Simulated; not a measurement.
# Ba2Pd2, r2SCAN +U: a self-consistent calculation at fixed positions

Program: an electronic-structure code (development build), plane waves with its own PAW datasets. The cell matches entry 9016560 of the Crystallography Open Database, at 1.043 times its volume per atom.

## Input

Lengths are in Å, energies in eV and positions fractional. Keys for the starting density, mixing and convergence are left out.

```yaml
crystal:
  lattice:
    - [6.06021435, 7.00854915, 0.0]
    - [6.06021435, -7.00854915, 0.0]
    - [1.60377107, 0.0, -6.61403173]
  atoms:
    - { symbol: Ba, position: [0.375, 0.625, 0.75] }
    - { symbol: Ba, position: [0.625, 0.375, 0.25] }
    - { symbol: Pd, position: [0.0, 0.0, 0.0], spin: 1.0 }
    - { symbol: Pd, position: [0.0, 0.0, 0.5], spin: -1.0 }
kpoints:
  mp_grid: { grid: [2, 2, 3], shift: [0.0, 0.0, 0.5] }
magnetization:
  spin_polarized: true
scf:
  occupations: { method: gaussian, width: 0.2711 }
hamiltonian:
  pseudopotentials: { kind: paw }
  xc: r2scan
  hubbard:
    projectors: all-electron-ortho-atomic
    sites: [{ species: Pd, l: d, u_eff: 0.96 }]
basis:
  ecutwfc: 500
```

## Result

- Free energy: -25891.7216 eV per cell, -6472.9304 eV per atom (its zero depends on the PAW datasets)
- Energy extrapolated to zero smearing: -25891.6096 eV per cell
- Valence electrons: 56
- k-points at the start of the run: 8 (the crystal's symmetry wasn't imposed)
- Spin: collinear
- Total spin moment of the cell: about -0.4 μB

Electrons near each atom are the smooth valence density's integral over a sphere (radii in Å: Ba 1.40, Pd 1.40). The spheres may overlap, only waves up to 11 Å⁻¹ are summed, and the values aren't ionic charges. The spin moments are the program's own, from other spheres that don't overlap.

| Atom | Electrons | Spin moment, μB |
|---|---|---|
| Ba 1 | 7.24 | -0.09 |
| Ba 2 | 7.24 | -0.09 |
| Pd 3 | 16.98 | 0.00 |
| Pd 4 | 16.98 | 0.00 |

Long-wave Fourier components of the smooth valence density, as the integral over the cell of the density times exp(-iG·r), in electrons:

| h k l | d, Å | Re | Im |
|---|---|---|---|
| 0 1 0 | 9.018 | 22.7 | 0.00 |
| 1 0 0 | 9.018 | 22.7 | 0.00 |
| 1 -1 0 | 7.008 | 33.9 | 0.00 |
| 1 1 0 | 5.889 | 46.4 | 0.00 |
| 0 1 1 | 5.861 | -9.38 | 0.00 |
| 1 0 1 | 5.861 | 9.42 | 0.00 |
| 0 1 -1 | 4.926 | 8.50 | 0.00 |
| 1 0 -1 | 4.926 | -8.49 | 0.00 |
| 1 -1 1 | 4.810 | -11.7 | 0.00 |
| 1 -1 -1 | 4.810 | 11.6 | 0.00 |
| 0 2 0 | 4.509 | 29.8 | 0.00 |
| 2 0 0 | 4.509 | 29.8 | 0.00 |
| 1 -2 0 | 4.343 | 36.5 | 0.00 |
| 2 -1 0 | 4.343 | 36.5 | 0.00 |

This state isn't known to be the ground state.
